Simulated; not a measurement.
# Ni4C4O12, PBE +U: a self-consistent calculation at fixed positions

Program: an electronic-structure code (development build), plane waves with its own PAW datasets. The cell matches entry 9000102 of the Crystallography Open Database, at 1.043 times its volume per atom.

## Input

Lengths are in Å, energies in eV and positions fractional. Keys for the starting density, mixing and convergence are left out.

```yaml
crystal:
  lattice:
    - [4.66210135, 2.6916575, 9.95325935]
    - [-2.33105067, 1.34582875, 4.97662967]
    - [0.0, -2.69166764, 4.97662967]
  atoms:
    - { symbol: Ni, position: [0.0, 0.0, 0.0], spin: 2.0 }
    - { symbol: Ni, position: [0.5, 0.0, 0.0], spin: 2.0 }
    - { symbol: Ni, position: [0.25, 0.5, 0.5], spin: -2.0 }
    - { symbol: Ni, position: [0.75, 0.5, 0.5], spin: -2.0 }
    - { symbol: C, position: [0.125, 0.25, 0.25] }
    - { symbol: C, position: [0.625, 0.25, 0.25] }
    - { symbol: C, position: [0.375, 0.75, 0.75] }
    - { symbol: C, position: [0.875, 0.75, 0.75] }
    - { symbol: O, position: [0.26485, 0.9703, 0.25] }
    - { symbol: O, position: [0.76485, 0.9703, 0.25] }
    - { symbol: O, position: [0.125, 0.5297, 0.9703] }
    - { symbol: O, position: [0.625, 0.5297, 0.9703] }
    - { symbol: O, position: [0.48515, 0.25, 0.5297] }
    - { symbol: O, position: [0.98515, 0.25, 0.5297] }
    - { symbol: O, position: [0.23515, 0.0297, 0.75] }
    - { symbol: O, position: [0.73515, 0.0297, 0.75] }
    - { symbol: O, position: [0.375, 0.4703, 0.0297] }
    - { symbol: O, position: [0.875, 0.4703, 0.0297] }
    - { symbol: O, position: [0.01485, 0.75, 0.4703] }
    - { symbol: O, position: [0.51485, 0.75, 0.4703] }
kpoints:
  mp_grid: { grid: [3, 5, 5], shift: [0.5, 0.5, 0.5] }
magnetization:
  spin_polarized: true
scf:
  occupations: { method: methfessel_paxton, width: 0.0877 }
hamiltonian:
  pseudopotentials: { kind: paw }
  xc: pbe
  hubbard:
    projectors: all-electron-ortho-atomic
    sites: [{ species: Ni, l: d, u_eff: 3.11 }]
basis:
  ecutwfc: 420
```

## Result

- Free energy: -31162.2015 eV per cell, -1558.1101 eV per atom (its zero depends on the PAW datasets)
- Energy extrapolated to zero smearing: -31162.2015 eV per cell
- Valence electrons: 160
- k-points at the start of the run: 38
- Spin: collinear
- Total spin moment of the cell: about 0.0 μB

Electrons near each atom are the smooth valence density's integral over a sphere (radii in Å: Ni 1.38, C 1.06, O 0.95). The spheres may overlap, only waves up to 11 Å⁻¹ are summed, and the values aren't ionic charges. The spin moments are the program's own, from other spheres that don't overlap.

| Atom | Electrons | Spin moment, μB |
|---|---|---|
| Ni 1 | 17.37 | 1.66 |
| Ni 2 | 17.37 | 1.66 |
| Ni 3 | 17.37 | -1.66 |
| Ni 4 | 17.37 | -1.66 |
| C 5 | 5.72 | 0.00 |
| C 6 | 5.72 | 0.00 |
| C 7 | 5.72 | 0.00 |
| C 8 | 5.72 | 0.00 |
| O 9 | 5.95 | 0.00 |
| O 10 | 5.95 | 0.00 |
| O 11 | 5.95 | 0.00 |
| O 12 | 5.95 | 0.00 |
| O 13 | 5.95 | 0.00 |
| O 14 | 5.95 | 0.00 |
| O 15 | 5.95 | 0.00 |
| O 16 | 5.95 | 0.00 |
| O 17 | 5.95 | 0.00 |
| O 18 | 5.95 | 0.00 |
| O 19 | 5.95 | 0.00 |
| O 20 | 5.95 | 0.00 |

Long-wave Fourier components of the smooth valence density, as its integral over the cell times exp(-iG·r), in electrons:

| h k l | d, Å | Re | Im |
|---|---|---|---|
| 2 0 1 | 3.551 | 35.9 | 0.00 |
| 0 1 1 | 3.551 | 35.9 | 0.00 |
| 2 1 0 | 3.551 | 35.9 | 0.00 |
| 2 1 2 | 2.741 | 69.0 | 0.00 |
| 4 1 1 | 2.741 | 69.0 | 0.00 |
| 2 2 1 | 2.741 | 69.0 | 0.00 |
| 4 2 2 | 2.488 | -4.04 | 0.00 |
| 2 -1 0 | 2.331 | 33.5 | 0.00 |
| 2 0 -1 | 2.331 | 33.5 | 0.00 |
| 0 1 -1 | 2.331 | 33.5 | 0.00 |
| 4 0 1 | 2.111 | -30.2 | 0.00 |
| 0 2 1 | 2.111 | 30.2 | 0.00 |
| 2 0 2 | 2.111 | 30.2 | 0.00 |
| 0 1 2 | 2.111 | -30.2 | 0.00 |

This state isn't known to be the ground state.
